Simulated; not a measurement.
# Se2InFe2, a composed functional: a self-consistent calculation at fixed positions

Program: an electronic-structure code (development build), plane waves with its own PAW datasets. The cell is a known structure type with other elements put in, at an estimated volume. It was generated, and needn't be a real material.

## Input

Lengths are in Å, energies in eV and positions fractional. Keys for the starting density, mixing and convergence are left out.

```yaml
crystal:
  lattice:
    - [0.0, 3.919172, 0.0]
    - [3.919172, 0.0, 0.0]
    - [1.959586, 1.959586, -6.760269]
  atoms:
    - { symbol: Se, position: [0.36, 0.36, 0.28] }
    - { symbol: Se, position: [0.64, 0.64, 0.72] }
    - { symbol: In, position: [0.0, 0.0, 0.0] }
    - { symbol: Fe, position: [0.75, 0.25, 0.5] }
    - { symbol: Fe, position: [0.25, 0.75, 0.5] }
kpoints:
  mp_grid: { grid: [3, 3, 2], shift: [0, 0, 0] }
magnetization:
  spin_polarized: false
scf:
  occupations: { method: cold, width: 0.0856 }
hamiltonian:
  pseudopotentials: { kind: paw }
  xc:
    exchange: pbe
    correlation: pbe
    exx: { coeff: 0.106, omega: 0.127 }
basis:
  ecutwfc: 420
```

## Result

The hybrid ran on the mesh above. Its free energy and density were then corrected to a 5×5×3 mesh, by adding the change that a PBE run showed between the two meshes.

- Free energy: -25496.9860 eV per cell, -5099.3972 eV per atom (its zero depends on the PAW datasets)
- Valence electrons: 77
- k-points at the start of the run: 8
- Spin: not polarised

Electrons near each atom are the smooth valence density's integral over a sphere (radii in Å: Se 1.40, In 1.40, Fe 1.40). The spheres may overlap, only waves up to 11 Å⁻¹ are summed, and the values aren't ionic charges.

| Atom | Electrons |
|---|---|
| Se 1 | 15.08 |
| Se 2 | 15.08 |
| In 3 | 11.23 |
| Fe 4 | 15.67 |
| Fe 5 | 15.67 |

Long-wave Fourier components of the smooth valence density, as its integral over the cell times exp(-iG·r), in electrons:

| h k l | d, Å | Re | Im |
|---|---|---|---|
| 0 0 1 | 6.760 | -23.9 | 0.00 |
| 0 1 0 | 3.764 | -6.78 | 0.00 |
| 0 1 1 | 3.764 | -6.77 | 0.00 |
| 1 0 0 | 3.764 | -6.78 | 0.00 |
| 1 0 1 | 3.764 | -6.77 | 0.00 |
| 0 0 2 | 3.380 | 11.0 | 0.00 |
| 0 1 2 | 2.957 | 26.2 | 0.00 |
| 0 1 -1 | 2.957 | 26.2 | 0.00 |
| 1 0 2 | 2.957 | 26.2 | 0.00 |
| 1 0 -1 | 2.957 | 26.2 | 0.00 |
| 1 1 1 | 2.771 | 5.80 | 0.00 |
| 1 -1 0 | 2.771 | 5.80 | 0.00 |
| 1 1 0 | 2.564 | 23.6 | 0.00 |
| 1 1 2 | 2.564 | 23.6 | 0.00 |

This state isn't known to be the ground state.
